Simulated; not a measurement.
# BaGd2NiO5, r2SCAN: a self-consistent calculation at fixed positions

Program: an electronic-structure code (development build), plane waves with its own PAW datasets. The cell matches entry 2002378 of the Crystallography Open Database, at 0.971 times its volume per atom.

## Input

Lengths are in Å, energies in eV and positions fractional. Keys for the starting density, mixing and convergence are left out.

```yaml
crystal:
  lattice:
    - [0.0, 5.770714, 0.0]
    - [3.748786, 0.0, 0.0]
    - [1.874393, 2.885357, -5.683579]
  atoms:
    - { symbol: Ba, position: [0.0, 0.0, 0.0] }
    - { symbol: Gd, position: [0.7027, 0.2027, 0.5946] }
    - { symbol: Gd, position: [0.2973, 0.7973, 0.4054] }
    - { symbol: Ni, position: [0.5, 0.5, 0.0] }
    - { symbol: O, position: [0.106, 0.351, 0.298] }
    - { symbol: O, position: [0.596, 0.351, 0.298] }
    - { symbol: O, position: [0.894, 0.649, 0.702] }
    - { symbol: O, position: [0.404, 0.649, 0.702] }
    - { symbol: O, position: [0.5, 0.0, 0.0] }
kpoints:
  mp_grid: { grid: [4, 5, 3], shift: [0.0, 0.0, 0.5] }
magnetization:
  spin_polarized: false
scf:
  occupations: { method: fermi_dirac, width: 0.0843 }
hamiltonian:
  pseudopotentials: { kind: paw }
  xc: r2scan
basis:
  ecutwfc: 500
```

## Result

- Free energy: -33340.6149 eV per cell, -3704.5128 eV per atom (its zero depends on the PAW datasets)
- Energy extrapolated to zero smearing: -33340.4799 eV per cell
- Valence electrons: 94
- k-points at the start of the run: 31 (the crystal's symmetry wasn't imposed)
- Spin: not polarised

Electrons near each atom are the smooth valence density's integral over a sphere (radii in Å: Ba 1.40, Gd 1.40, Ni 1.38, O 0.95). The spheres may overlap, only waves up to 11 Å⁻¹ are summed, and the values aren't ionic charges.

| Atom | Electrons |
|---|---|
| Ba 1 | 7.35 |
| Gd 2 | 15.98 |
| Gd 3 | 15.98 |
| Ni 4 | 18.02 |
| O 5 | 5.69 |
| O 6 | 5.69 |
| O 7 | 5.69 |
| O 8 | 5.69 |
| O 9 | 5.81 |

Long-wave Fourier components of the smooth valence density, as its integral over the cell times exp(-iG·r), in electrons:

| h k l | d, Å | Re | Im |
|---|---|---|---|
| 0 0 1 | 5.684 | -2.46 | 0.00 |
| 1 0 0 | 5.146 | -23.9 | 0.00 |
| 1 0 1 | 5.146 | -23.9 | 0.00 |
| 0 1 0 | 3.560 | -9.93 | 0.01 |
| 0 1 1 | 3.560 | -9.93 | 0.01 |
| 1 0 2 | 3.167 | 2.98 | 0.00 |
| 1 0 -1 | 3.167 | 2.98 | 0.00 |
| 1 1 1 | 3.144 | -8.56 | -0.01 |
| 1 -1 0 | 3.144 | -8.56 | 0.01 |
| 2 0 1 | 2.885 | 23.3 | 0.00 |
| 0 0 2 | 2.842 | 13.6 | 0.00 |
| 1 1 0 | 2.751 | 27.6 | 0.01 |
| 1 1 2 | 2.751 | 27.6 | 0.01 |
| 1 -1 1 | 2.751 | 27.6 | -0.01 |

This state isn't known to be the ground state.
